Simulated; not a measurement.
# Ca2Sb2V2, HSE06: a self-consistent calculation at fixed positions

Program: an electronic-structure code (development build), plane waves with its own PAW datasets. The cell is a known structure type with other elements put in, at an estimated volume. It was generated, and needn't be a real material.

## Input

Lengths are in Å, energies in eV and positions fractional. Keys for the starting density, mixing and convergence are left out.

```yaml
crystal:
  lattice:
    - [4.41300478, 0.0, 0.0]
    - [-2.20650239, 3.82177451, 0.0]
    - [0.0, 0.0, 8.07646249]
  atoms:
    - { symbol: Ca, position: [0.0, 0.0, 0.0] }
    - { symbol: Ca, position: [0.0, 0.0, 0.5] }
    - { symbol: Sb, position: [0.3333, 0.6667, 0.75] }
    - { symbol: Sb, position: [0.6666, 0.3333, 0.25] }
    - { symbol: V, position: [0.3333, 0.6667, 0.25] }
    - { symbol: V, position: [0.6666, 0.3333, 0.75] }
kpoints:
  mp_grid: { grid: [3, 3, 1], shift: [0, 0, 0] }
magnetization:
  spin_polarized: false
scf:
  occupations: { method: fermi_dirac }
hamiltonian:
  pseudopotentials: { kind: paw }
  xc: hse06
basis:
  ecutwfc: 420
```

## Result

The hybrid ran on the mesh above. Its free energy and density were then corrected to a 5×5×3 mesh, by adding the change that a PBE run showed between the two meshes.

- Free energy: -22433.0832 eV per cell, -3738.8472 eV per atom (its zero depends on the PAW datasets)
- Valence electrons: 76
- k-points at the start of the run: 4
- Spin: not polarised

Electrons near each atom are the smooth valence density's integral over a sphere (radii in Å: Ca 1.40, Sb 1.40, V 1.40). The spheres may overlap, only waves up to 11 Å⁻¹ are summed, and the values aren't ionic charges.

| Atom | Electrons |
|---|---|
| Ca 1 | 8.48 |
| Ca 2 | 8.48 |
| Sb 3 | 13.49 |
| Sb 4 | 13.49 |
| V 5 | 12.23 |
| V 6 | 12.23 |

Long-wave Fourier components of the smooth valence density, as its integral over the cell times exp(-iG·r), in electrons:

| h k l | d, Å | Re | Im |
|---|---|---|---|
| 0 0 2 | 4.038 | -28.2 | 0.00 |
| 0 1 0 | 3.822 | -6.99 | 0.00 |
| 1 0 0 | 3.822 | -6.95 | -0.01 |
| 1 -1 0 | 3.822 | -6.95 | -0.01 |
| 0 1 1 | 3.454 | -1.43 | 0.00 |
| 0 1 -1 | 3.454 | 1.43 | 0.00 |
| 1 0 1 | 3.454 | 1.36 | 0.00 |
| 1 0 -1 | 3.454 | -1.36 | 0.00 |
| 1 -1 1 | 3.454 | -1.36 | 0.00 |
| 1 -1 -1 | 3.454 | 1.36 | 0.00 |
| 0 1 2 | 2.776 | 26.6 | 0.00 |
| 0 1 -2 | 2.776 | 26.6 | 0.00 |
| 1 0 2 | 2.776 | 26.5 | 0.00 |
| 1 0 -2 | 2.776 | 26.5 | 0.00 |

This state isn't known to be the ground state.
